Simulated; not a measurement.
# Rh4Ce4Ge4, PBE: a self-consistent calculation at fixed positions

Program: an electronic-structure code (development build), plane waves with its own PAW datasets. The cell is strained, with displaced atoms. It was generated, and needn't be a real material.

## Input

Lengths are in Å, energies in eV and positions fractional. Keys for the starting density, mixing and convergence are left out.

```yaml
crystal:
  lattice:
    - [7.53626, -0.071836, -0.033954]
    - [-0.043195, 4.572265, 0.028565]
    - [-0.032547, 0.045537, 7.167426]
  atoms:
    - { symbol: Rh, position: [0.670168, 0.296198, 0.411355] }
    - { symbol: Rh, position: [0.805322, 0.745966, 0.915014] }
    - { symbol: Rh, position: [0.141972, 0.268989, 0.075918] }
    - { symbol: Rh, position: [0.325855, 0.796247, 0.570457] }
    - { symbol: Ce, position: [0.992803, 0.26983, 0.705886] }
    - { symbol: Ce, position: [0.526387, 0.719629, 0.183023] }
    - { symbol: Ce, position: [0.468321, 0.267816, 0.821514] }
    - { symbol: Ce, position: [0.07771, 0.749758, 0.306679] }
    - { symbol: Ge, position: [0.305609, 0.225296, 0.370907] }
    - { symbol: Ge, position: [0.211641, 0.732586, 0.877569] }
    - { symbol: Ge, position: [0.794032, 0.188271, 0.096442] }
    - { symbol: Ge, position: [0.691412, 0.656464, 0.6216] }
kpoints:
  mp_grid: { grid: [3, 4, 3], shift: [0.0, 0.0, 0.0] }
magnetization:
  spin_polarized: false
scf:
  occupations: { method: fermi_dirac }
  lower_state_search: "off"
hamiltonian:
  pseudopotentials: { kind: paw }
  xc: pbe
basis:
  ecutwfc: 420
```

## Result

- Free energy: -69101.7822 eV per cell, -5758.4818 eV per atom (its zero depends on the PAW datasets)
- Energy extrapolated to zero smearing: -69101.4006 eV per cell
- Valence electrons: 172
- k-points at the start of the run: 19
- Spin: not polarised

Electrons near each atom are the smooth valence density's integral over a sphere (radii in Å: Rh 1.40, Ce 1.40, Ge 1.40). The spheres may overlap, only waves up to 11 Å⁻¹ are summed, and the values aren't ionic charges.

| Atom | Electrons |
|---|---|
| Rh 1 | 16.39 |
| Rh 2 | 16.39 |
| Rh 3 | 16.42 |
| Rh 4 | 16.42 |
| Ce 5 | 9.39 |
| Ce 6 | 9.48 |
| Ce 7 | 9.42 |
| Ce 8 | 9.51 |
| Ge 9 | 13.25 |
| Ge 10 | 13.20 |
| Ge 11 | 13.15 |
| Ge 12 | 13.36 |

Long-wave Fourier components of the smooth valence density, as its integral over the cell times exp(-iG·r), in electrons:

| h k l | d, Å | Re | Im |
|---|---|---|---|
| 1 0 0 | 7.535 | -2.90 | -2.46 |
| 0 0 1 | 7.167 | 3.85 | 0.53 |
| 1 0 -1 | 5.216 | 25.6 | 3.95 |
| 1 0 1 | 5.170 | 20.7 | 5.04 |
| 0 1 0 | 4.571 | -6.87 | -0.94 |
| 1 -1 0 | 3.942 | 0.18 | -4.08 |
| 0 1 1 | 3.876 | -24.3 | -6.18 |
| 1 1 0 | 3.876 | 5.04 | -11.7 |
| 0 1 -1 | 3.833 | 31.1 | 3.64 |
| 2 0 0 | 3.768 | -40.2 | -8.63 |
| 0 0 2 | 3.583 | 12.7 | 4.02 |
| 1 -1 -1 | 3.476 | 6.83 | 18.3 |
| 1 -1 1 | 3.431 | 12.4 | 19.1 |
| 1 1 1 | 3.418 | -4.95 | 8.30 |

This state isn't known to be the ground state.
